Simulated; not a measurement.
# Ba2Ga2H2Sn2, PBE: a self-consistent calculation at fixed positions

Program: an electronic-structure code (development build), plane waves with its own PAW datasets. The cell is strained, with displaced atoms. It was generated, and needn't be a real material.

## Input

Lengths are in Å, energies in eV and positions fractional. Keys for the starting density, mixing and convergence are left out.

```yaml
crystal:
  lattice:
    - [4.355726, 0.064372, -5.134812]
    - [-2.17712, 3.854268, -0.047332]
    - [4.486444, 0.012814, 5.247296]
  atoms:
    - { symbol: Ba, position: [0.99835, 0.963505, 0.998209] }
    - { symbol: Ba, position: [0.507218, 0.994838, 0.504685] }
    - { symbol: Ga, position: [0.063505, 0.353923, 0.606389] }
    - { symbol: Ga, position: [0.574392, 0.324951, 0.129865] }
    - { symbol: H, position: [0.375051, 0.307573, 0.249881] }
    - { symbol: H, position: [0.85059, 0.314994, 0.749397] }
    - { symbol: Sn, position: [0.418205, 0.664525, 0.881881] }
    - { symbol: Sn, position: [0.946504, 0.681222, 0.396727] }
kpoints:
  mp_grid: { grid: [3, 5, 3], shift: [0.5, 0.5, 0.5] }
magnetization:
  spin_polarized: false
scf:
  occupations: { method: fermi_dirac }
  lower_state_search: "off"
hamiltonian:
  pseudopotentials: { kind: paw }
  xc: pbe
total_charge: 1
basis:
  ecutwfc: 420
```

## Result

- Free energy: -31557.6737 eV per cell, -3944.7092 eV per atom (its zero depends on the PAW datasets)
- Energy extrapolated to zero smearing: -31557.6098 eV per cell
- Valence electrons: 75
- k-points at the start of the run: 23
- Spin: not polarised

Electrons near each atom are the smooth valence density's integral over a sphere (radii in Å: Ba 1.40, Ga 1.40, H 0.66, Sn 1.40). The spheres may overlap, only waves up to 11 Å⁻¹ are summed, and the values aren't ionic charges.

| Atom | Electrons |
|---|---|
| Ba 1 | 7.36 |
| Ba 2 | 7.36 |
| Ga 3 | 12.19 |
| Ga 4 | 12.14 |
| H 5 | 0.66 |
| H 6 | 0.65 |
| Sn 7 | 12.37 |
| Sn 8 | 12.43 |

Long-wave Fourier components of the smooth valence density, as its integral over the cell times exp(-iG·r), in electrons:

| h k l | d, Å | Re | Im |
|---|---|---|---|
| 0 0 1 | 6.254 | -1.89 | -0.10 |
| 1 0 0 | 6.152 | 1.12 | -0.71 |
| 1 0 -1 | 5.190 | -28.7 | -2.02 |
| 0 1 -1 | 4.103 | 3.13 | 1.52 |
| 1 -1 0 | 4.039 | -3.52 | -1.20 |
| 0 1 0 | 3.873 | -10.9 | -0.01 |
| 1 0 1 | 3.868 | -7.71 | 1.96 |
| 1 -1 1 | 3.810 | -13.9 | -3.70 |
| 1 0 -2 | 3.179 | 1.96 | -1.17 |
| 2 0 -1 | 3.138 | -0.36 | 2.76 |
| 0 0 2 | 3.127 | 10.4 | -1.82 |
| 1 1 -1 | 3.119 | 14.0 | 1.57 |
| 0 1 -2 | 3.111 | 35.4 | 1.94 |
| 1 -1 -1 | 3.089 | 33.1 | 0.70 |

This state isn't known to be the ground state.
